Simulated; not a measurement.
# Al12Ni8La4, r2SCAN: a self-consistent calculation at fixed positions

Program: an electronic-structure code (development build), plane waves with its own PAW datasets. The cell is a slab in vacuum. It was generated, and needn't be a real material.

## Input

Lengths are in Å, energies in eV and positions fractional. Keys for the starting density, mixing and convergence are left out.

```yaml
crystal:
  lattice:
    - [5.047293, 0.0, 0.0]
    - [0.044611, 7.69667, 0.0]
    - [0.0, 0.0, 20.913057]
  atoms:
    - { symbol: Al, position: [0.743221, 0.353615, 0.049255] }
    - { symbol: Al, position: [0.728, 0.879534, 0.282514] }
    - { symbol: Al, position: [0.218024, 0.304251, 0.096278] }
    - { symbol: Al, position: [0.222962, 0.825926, 0.33732] }
    - { symbol: Al, position: [0.237043, 0.82671, 0.04319] }
    - { symbol: Al, position: [0.234365, 0.346947, 0.280482] }
    - { symbol: Al, position: [0.742282, 0.880274, 0.102809] }
    - { symbol: Al, position: [0.751908, 0.3924, 0.328767] }
    - { symbol: Ni, position: [0.974305, 0.113154, 0.045951] }
    - { symbol: Ni, position: [0.999084, 0.610646, 0.275382] }
    - { symbol: Ni, position: [0.528614, 0.596349, 0.101118] }
    - { symbol: Ni, position: [0.486323, 0.10588, 0.337034] }
    - { symbol: Ni, position: [0.97859, 0.597234, 0.09749] }
    - { symbol: Ni, position: [0.983772, 0.112308, 0.338545] }
    - { symbol: Ni, position: [0.493703, 0.073657, 0.045851] }
    - { symbol: Ni, position: [0.463593, 0.613448, 0.283096] }
    - { symbol: Al, position: [0.741403, 0.67662, 0.186064] }
    - { symbol: Al, position: [0.746906, 0.185627, 0.429764] }
    - { symbol: Al, position: [0.231553, 0.545663, 0.191277] }
    - { symbol: Al, position: [0.225539, 0.048183, 0.426658] }
    - { symbol: La, position: [0.73092, 0.243388, 0.188033] }
    - { symbol: La, position: [0.753839, 0.773601, 0.424148] }
    - { symbol: La, position: [0.243893, 0.957615, 0.188902] }
    - { symbol: La, position: [0.229408, 0.457011, 0.427373] }
kpoints:
  mp_grid: { grid: [4, 3, 1], shift: [0.5, 0.5, 0.0] }
magnetization:
  spin_polarized: false
scf:
  occupations: { method: fermi_dirac }
  lower_state_search: "off"
hamiltonian:
  pseudopotentials: { kind: paw }
  xc: r2scan
basis:
  ecutwfc: 500
```

## Result

- Free energy: -78311.3250 eV per cell, -3262.9719 eV per atom (its zero depends on the PAW datasets)
- Energy extrapolated to zero smearing: -78311.0909 eV per cell
- Valence electrons: 224
- k-points at the start of the run: 6
- Spin: not polarised

Electrons near each atom are the smooth valence density's integral over a sphere (radii in Å: Al 1.40, Ni 1.38, La 1.40). The spheres may overlap, only waves up to 11 Å⁻¹ are summed, and the values aren't ionic charges.

| Atom | Electrons |
|---|---|
| Al 1 | 2.37 |
| Al 2 | 2.42 |
| Al 3 | 2.41 |
| Al 4 | 2.48 |
| Al 5 | 2.11 |
| Al 6 | 2.51 |
| Al 7 | 2.54 |
| Al 8 | 2.38 |
| Ni 9 | 17.90 |
| Ni 10 | 18.25 |
| Ni 11 | 18.03 |
| Ni 12 | 17.95 |
| Ni 13 | 18.03 |
| Ni 14 | 18.06 |
| Ni 15 | 17.80 |
| Ni 16 | 18.12 |
| Al 17 | 2.85 |
| Al 18 | 2.23 |
| Al 19 | 2.76 |
| Al 20 | 2.34 |
| La 21 | 8.28 |
| La 22 | 8.27 |
| La 23 | 8.30 |
| La 24 | 8.23 |

Long-wave Fourier components of the smooth valence density, as its integral over the cell times exp(-iG·r), in electrons:

| h k l | d, Å | Re | Im |
|---|---|---|---|
| 0 0 1 | 20.913 | 30.2 | -150 |
| 0 0 2 | 10.457 | -12.5 | -7.08 |
| 0 1 0 | 7.697 | 2.62 | 0.76 |
| 0 1 1 | 7.223 | 9.16 | 7.78 |
| 0 1 -1 | 7.223 | -5.89 | -7.90 |
| 0 0 3 | 6.971 | 48.1 | -49.3 |
| 0 1 2 | 6.199 | 33.3 | 1.33 |
| 0 1 -2 | 6.199 | 7.90 | -32.8 |
| 0 0 4 | 5.228 | -14.1 | -72.0 |
| 0 1 3 | 5.167 | 21.9 | -35.8 |
| 0 1 -3 | 5.167 | 43.6 | -10.1 |
| 1 0 0 | 5.047 | 1.79 | 3.85 |
| 1 0 1 | 4.906 | -0.08 | 5.97 |
| 1 0 -1 | 4.906 | -1.05 | 7.36 |

This state isn't known to be the ground state.
